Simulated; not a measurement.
# N4C4Na4S4, PBE: a self-consistent calculation at fixed positions

Program: an electronic-structure code (development build), plane waves with its own PAW datasets. The cell is disordered. It was generated, and needn't be a real material.

## Input

Lengths are in Å, energies in eV and positions fractional. Keys for the starting density, mixing and convergence are left out.

```yaml
crystal:
  lattice:
    - [6.490024, -0.443661, -1.286629]
    - [-0.296443, 6.535275, -1.1573]
    - [-0.448042, 0.908826, 7.54394]
  atoms:
    - { symbol: "N", position: [0.282778, 0.877092, 0.628016] }
    - { symbol: "N", position: [0.036542, 0.827854, 0.371505] }
    - { symbol: "N", position: [0.209455, 0.104112, 0.079741] }
    - { symbol: "N", position: [0.377108, 0.900476, 0.91643] }
    - { symbol: C, position: [0.257443, 0.570125, 0.593732] }
    - { symbol: C, position: [0.966129, 0.677541, 0.64196] }
    - { symbol: C, position: [0.173848, 0.492172, 0.844179] }
    - { symbol: C, position: [0.504936, 0.569718, 0.857107] }
    - { symbol: Na, position: [0.29625, 0.196863, 0.438703] }
    - { symbol: Na, position: [0.444507, 0.570904, 0.208099] }
    - { symbol: Na, position: [0.987556, 0.102349, 0.72417] }
    - { symbol: Na, position: [0.881956, 0.366446, 0.100641] }
    - { symbol: S, position: [0.063062, 0.767707, 0.99086] }
    - { symbol: S, position: [0.697623, 0.424398, 0.665327] }
    - { symbol: S, position: [0.751133, 0.87315, 0.109982] }
    - { symbol: S, position: [0.628189, 0.801124, 0.672151] }
kpoints:
  mp_grid: { grid: [3, 3, 3], shift: [0.5, 0.0, 0.5] }
magnetization:
  spin_polarized: false
scf:
  occupations: { method: gaussian, width: 0.0167 }
  lower_state_search: "off"
hamiltonian:
  pseudopotentials: { kind: paw }
  xc: pbe
basis:
  ecutwfc: 420
```

## Result

- Free energy: -12061.0626 eV per cell, -753.8164 eV per atom (its zero depends on the PAW datasets)
- Energy extrapolated to zero smearing: -12061.0615 eV per cell
- Valence electrons: 96
- k-points at the start of the run: 14
- Spin: not polarised

Electrons near each atom are the smooth valence density's integral over a sphere (radii in Å: N 1.02, C 1.06, Na 1.40, S 1.32). The spheres may overlap, only waves up to 11 Å⁻¹ are summed, and the values aren't ionic charges.

| Atom | Electrons |
|---|---|
| N 1 | 4.29 |
| N 2 | 4.19 |
| N 3 | 4.25 |
| N 4 | 4.17 |
| C 5 | 3.09 |
| C 6 | 3.04 |
| C 7 | 3.10 |
| C 8 | 3.08 |
| Na 9 | 8.19 |
| Na 10 | 8.14 |
| Na 11 | 8.22 |
| Na 12 | 8.10 |
| S 13 | 4.92 |
| S 14 | 5.06 |
| S 15 | 4.94 |
| S 16 | 4.97 |

Long-wave Fourier components of the smooth valence density, as its integral over the cell times exp(-iG·r), in electrons:

| h k l | d, Å | Re | Im |
|---|---|---|---|
| 0 0 1 | 7.334 | 4.67 | 9.00 |
| 0 1 0 | 6.606 | -0.81 | 9.09 |
| 1 0 0 | 6.379 | 6.51 | -12.0 |
| 1 0 -1 | 5.597 | 4.11 | 2.80 |
| 0 1 -1 | 5.102 | 1.29 | -1.35 |
| 1 -1 0 | 4.817 | 9.56 | -0.61 |
| 0 1 1 | 4.735 | -6.83 | 6.31 |
| 1 1 0 | 4.391 | 7.87 | -12.6 |
| 1 -1 -1 | 4.322 | -3.87 | 12.4 |
| 1 0 1 | 4.287 | 1.35 | 10.2 |
| 1 1 -1 | 4.221 | -1.55 | -10.4 |
| 1 -1 1 | 3.784 | -10.2 | 2.59 |
| 0 0 2 | 3.667 | -2.48 | -16.2 |
| 1 0 -2 | 3.616 | -10.6 | -4.23 |

This state isn't known to be the ground state.
